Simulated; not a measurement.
# IrLa2In8Sb, a composed functional: a self-consistent calculation at fixed positions

Program: an electronic-structure code (development build), plane waves with its own PAW datasets. The cell is a crystal's, with a point defect. It was generated, and needn't be a real material.

## Input

Lengths are in Å, energies in eV and positions fractional. Keys for the starting density, mixing and convergence are left out.

```yaml
crystal:
  lattice:
    - [4.76921, -0.063451, 0.050324]
    - [-0.063451, 4.84617, -0.04237]
    - [0.131659, -0.110849, 12.577871]
  atoms:
    - { symbol: Ir, position: [0.962547, 0.007651, 0.500542] }
    - { symbol: La, position: [0.995945, 0.089893, 0.817234] }
    - { symbol: La, position: [0.985744, 0.934512, 0.179418] }
    - { symbol: In, position: [0.516545, 0.995988, 0.004368] }
    - { symbol: In, position: [0.989736, 0.497475, 0.989589] }
    - { symbol: In, position: [0.059951, 0.532555, 0.608102] }
    - { symbol: In, position: [0.52426, 0.030035, 0.618691] }
    - { symbol: In, position: [0.985638, 0.479951, 0.375148] }
    - { symbol: In, position: [0.4958, 0.034957, 0.395299] }
    - { symbol: In, position: [0.558743, 0.465288, 0.800126] }
    - { symbol: In, position: [0.554142, 0.499722, 0.202793] }
    - { symbol: Sb, position: [0.530764, 0.445097, 0.524621] }
kpoints:
  mp_grid: { grid: [4, 4, 2], shift: [0.5, 0.0, 0.0] }
magnetization:
  spin_polarized: false
scf:
  occupations: { method: fermi_dirac }
  lower_state_search: "off"
hamiltonian:
  pseudopotentials: { kind: paw }
  xc:
    exchange: { pbe: { weight: 1.0, kappa: 0.552, mu: 0.1402 } }
    correlation: lda
basis:
  ecutwfc: 420
```

## Result

- Free energy: -75486.0811 eV per cell, -6290.5068 eV per atom (its zero depends on the PAW datasets)
- Energy extrapolated to zero smearing: -75485.9784 eV per cell
- Valence electrons: 158
- k-points at the start of the run: 16
- Spin: not polarised

Electrons near each atom are the smooth valence density's integral over a sphere (radii in Å: Ir 1.40, La 1.40, In 1.40, Sb 1.40). The spheres may overlap, only waves up to 11 Å⁻¹ are summed, and the values aren't ionic charges.

| Atom | Electrons |
|---|---|
| Ir 1 | 16.11 |
| La 2 | 8.36 |
| La 3 | 8.30 |
| In 4 | 11.50 |
| In 5 | 11.55 |
| In 6 | 11.79 |
| In 7 | 11.93 |
| In 8 | 11.60 |
| In 9 | 11.74 |
| In 10 | 11.56 |
| In 11 | 11.51 |
| Sb 12 | 13.70 |

Long-wave Fourier components of the smooth valence density, as its integral over the cell times exp(-iG·r), in electrons:

| h k l | d, Å | Re | Im |
|---|---|---|---|
| 0 0 1 | 12.574 | -27.2 | 2.64 |
| 0 0 2 | 6.287 | 26.5 | -3.16 |
| 0 1 0 | 4.844 | -5.29 | -11.2 |
| 1 0 0 | 4.767 | -3.90 | 13.6 |
| 0 1 -1 | 4.547 | -10.1 | 7.12 |
| 0 1 1 | 4.495 | 2.40 | 4.83 |
| 1 0 1 | 4.489 | 0.65 | -2.16 |
| 1 0 -1 | 4.427 | -2.43 | 2.36 |
| 0 0 3 | 4.191 | -10.4 | 6.68 |
| 0 1 -2 | 3.870 | 4.73 | -2.04 |
| 1 0 2 | 3.837 | 5.63 | 5.46 |
| 0 1 2 | 3.806 | 19.4 | -1.92 |
| 1 0 -2 | 3.761 | 9.23 | -5.28 |
| 1 -1 0 | 3.443 | -7.22 | -8.16 |

This state isn't known to be the ground state.
